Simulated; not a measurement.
# IrO6BaSr, r2SCAN: a self-consistent calculation at fixed positions

Program: an electronic-structure code (development build), plane waves with its own PAW datasets. The cell is a crystal's, with a point defect. It was generated, and needn't be a real material.

## Input

Lengths are in Å, energies in eV and positions fractional. Keys for the starting density, mixing and convergence are left out.

```yaml
crystal:
  lattice:
    - [5.973056, -0.056053, 0.067653]
    - [2.894309, 5.181653, 0.043426]
    - [2.982557, 1.70141, 4.956519]
  atoms:
    - { symbol: Ir, position: [0.509429, 0.465886, 0.495002] }
    - { symbol: O, position: [0.746063, 0.683396, 0.258532] }
    - { symbol: O, position: [0.294568, 0.738688, 0.683771] }
    - { symbol: O, position: [0.718453, 0.294738, 0.73139] }
    - { symbol: O, position: [0.269668, 0.260864, 0.762101] }
    - { symbol: O, position: [0.296961, 0.717238, 0.289567] }
    - { symbol: O, position: [0.743588, 0.285233, 0.258047] }
    - { symbol: Ba, position: [0.78049, 0.749293, 0.743512] }
    - { symbol: Sr, position: [0.000261, 0.026369, 0.998068] }
kpoints:
  mp_grid: { grid: [4, 4, 4], shift: [0.0, 0.5, 0.5] }
magnetization:
  spin_polarized: false
scf:
  occupations: { method: fermi_dirac }
  lower_state_search: "off"
hamiltonian:
  pseudopotentials: { kind: paw }
  xc: r2scan
total_charge: -2
basis:
  ecutwfc: 500
```

## Result

- Free energy: -24863.8072 eV per cell, -2762.6452 eV per atom (its zero depends on the PAW datasets)
- Energy extrapolated to zero smearing: -24863.6765 eV per cell
- Valence electrons: 75
- k-points at the start of the run: 32
- Spin: not polarised

Electrons near each atom are the smooth valence density's integral over a sphere (radii in Å: Ir 1.40, O 0.95, Ba 1.40, Sr 1.40). The spheres may overlap, only waves up to 11 Å⁻¹ are summed, and the values aren't ionic charges.

| Atom | Electrons |
|---|---|
| Ir 1 | 17.48 |
| O 2 | 5.75 |
| O 3 | 5.69 |
| O 4 | 5.73 |
| O 5 | 5.81 |
| O 6 | 5.79 |
| O 7 | 5.86 |
| Ba 8 | 7.40 |
| Sr 9 | 8.45 |

Long-wave Fourier components of the smooth valence density, as its integral over the cell times exp(-iG·r), in electrons:

| h k l | d, Å | Re | Im |
|---|---|---|---|
| 0 0 1 | 4.919 | -10.8 | 5.63 |
| 1 0 0 | 4.917 | -10.2 | 7.26 |
| 0 1 0 | 4.910 | -12.9 | 2.08 |
| 1 1 1 | 4.860 | -14.9 | -9.36 |
| 1 0 1 | 4.302 | 25.2 | 1.11 |
| 0 1 1 | 4.257 | 24.0 | 0.74 |
| 1 1 0 | 4.178 | 24.1 | -2.39 |
| 1 -1 0 | 3.038 | 9.42 | -4.08 |
| 1 1 2 | 3.014 | 9.72 | 1.49 |
| 0 1 -1 | 3.009 | 9.37 | -3.84 |
| 1 0 -1 | 2.997 | 9.49 | 0.83 |
| 2 1 1 | 2.985 | 9.79 | -0.25 |
| 1 2 1 | 2.967 | 9.41 | -0.93 |
| 1 -1 1 | 2.594 | -0.58 | 5.10 |

This state isn't known to be the ground state.
